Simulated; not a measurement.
# CH4, a composed functional: a self-consistent calculation at fixed positions

Program: an electronic-structure code (development build), plane waves with its own PAW datasets. The system is an isolated atom, molecule or cluster in a periodic box.

## Input

Lengths are in Å, energies in eV and positions fractional. Keys for the starting density, mixing and convergence are left out.

```yaml
crystal:
  lattice:
    - [12.268881, 0.0, 0.0]
    - [0.0, 12.139251, 0.0]
    - [0.0, 0.0, 12.182895]
  atoms:
    - { symbol: C, position: [0.502661393, 0.516374095, 0.486717093] }
    - { symbol: H, position: [0.472214705, 0.491079757, 0.561073977] }
    - { symbol: H, position: [0.510631395, 0.440504083, 0.438926023] }
    - { symbol: H, position: [0.564150191, 0.557191129, 0.491700068] }
    - { symbol: H, position: [0.435849809, 0.559495917, 0.446888036] }
kpoints:
  mp_grid: { grid: [1, 1, 1], shift: [0.0, 0.0, 0.0] }
magnetization:
  spin_polarized: false
scf:
  occupations: { method: gaussian, width: 0.1721 }
  lower_state_search: "off"
hamiltonian:
  pseudopotentials: { kind: paw }
  xc: { exchange: r2scan, correlation: pbe }
basis:
  ecutwfc: 500
```

## Result

- Free energy: -316.3294 eV per cell, -63.2659 eV per atom (its zero depends on the PAW datasets)
- Energy extrapolated to zero smearing: -316.3294 eV per cell
- Valence electrons: 8
- k-points at the start of the run: 1
- Spin: not polarised

Electrons near each atom are the smooth valence density's integral over a sphere (radii in Å: C 1.06, H 0.66). The spheres may overlap, only waves up to 11 Å⁻¹ are summed, and the values aren't ionic charges.

| Atom | Electrons |
|---|---|
| C 1 | 4.91 |
| H 2 | 0.96 |
| H 3 | 0.88 |
| H 4 | 1.15 |
| H 5 | 0.88 |

Long-wave Fourier components of the smooth valence density, as its integral over the cell times exp(-iG·r), in electrons:

| h k l | d, Å | Re | Im |
|---|---|---|---|
| 1 0 0 | 12.269 | -7.61 | -0.04 |
| 0 0 1 | 12.183 | -7.57 | -0.69 |
| 0 1 0 | 12.139 | -7.56 | 0.69 |
| 1 0 1 | 8.645 | 7.20 | 0.66 |
| 1 0 -1 | 8.645 | 7.22 | -0.64 |
| 1 1 0 | 8.629 | 7.23 | -0.59 |
| 1 -1 0 | 8.629 | 7.19 | 0.66 |
| 0 1 1 | 8.599 | 7.21 | -0.04 |
| 0 1 -1 | 8.599 | 7.11 | -1.30 |
| 1 1 1 | 7.042 | -6.87 | -0.04 |
| 1 1 -1 | 7.042 | -6.79 | 1.23 |
| 1 -1 1 | 7.042 | -6.76 | -1.17 |
| 1 -1 -1 | 7.042 | -6.86 | -0.07 |
| 2 0 0 | 6.134 | 6.57 | 0.06 |

This state isn't known to be the ground state.
